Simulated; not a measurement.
# CuLu, r2SCAN: a self-consistent calculation at fixed positions

Program: an electronic-structure code (development build), plane waves with its own PAW datasets. The cell is a known structure type with other elements put in, at an estimated volume. It was generated, and needn't be a real material.

## Input

Lengths are in Å, energies in eV and positions fractional. Keys for the starting density, mixing and convergence are left out.

```yaml
crystal:
  lattice:
    - [3.363885, 0.0, 0.0]
    - [0.0, 3.363885, 0.0]
    - [0.0, 0.0, 3.363885]
  atoms:
    - { symbol: Cu, position: [0.0, 0.0, 0.0] }
    - { symbol: Lu, position: [0.5, 0.5, 0.5] }
kpoints:
  mp_grid: { grid: [5, 5, 5], shift: [0.0, 0.0, 0.0] }
magnetization:
  spin_polarized: false
scf:
  occupations: { method: fermi_dirac }
  lower_state_search: "off"
hamiltonian:
  pseudopotentials: { kind: paw }
  xc: r2scan
basis:
  ecutwfc: 500
```

## Result

- Free energy: -21375.5906 eV per cell, -10687.7953 eV per atom (its zero depends on the PAW datasets)
- Energy extrapolated to zero smearing: -21375.5784 eV per cell
- Valence electrons: 44
- k-points at the start of the run: 10
- Spin: not polarised

Electrons near each atom are the smooth valence density's integral over a sphere (radii in Å: Cu 1.40, Lu 1.40). The spheres may overlap, only waves up to 11 Å⁻¹ are summed, and the values aren't ionic charges.

| Atom | Electrons |
|---|---|
| Cu 1 | 18.58 |
| Lu 2 | 22.90 |

Long-wave Fourier components of the smooth valence density, as its integral over the cell times exp(-iG·r), in electrons:

| h k l | d, Å | Re | Im |
|---|---|---|---|
| 0 0 1 | 3.364 | -2.91 | 0.00 |
| 0 1 0 | 3.364 | -2.91 | 0.00 |
| 1 0 0 | 3.364 | -2.91 | 0.00 |
| 0 1 1 | 2.379 | 27.5 | 0.00 |
| 0 1 -1 | 2.379 | 27.5 | 0.00 |
| 1 0 1 | 2.379 | 27.5 | 0.00 |
| 1 0 -1 | 2.379 | 27.5 | 0.00 |
| 1 1 0 | 2.379 | 27.5 | 0.00 |
| 1 -1 0 | 2.379 | 27.5 | 0.00 |
| 1 1 1 | 1.942 | -1.25 | 0.00 |
| 1 1 -1 | 1.942 | -1.25 | 0.00 |
| 1 -1 1 | 1.942 | -1.25 | 0.00 |
| 1 -1 -1 | 1.942 | -1.25 | 0.00 |
| 0 0 2 | 1.682 | 19.9 | 0.00 |

This state isn't known to be the ground state.
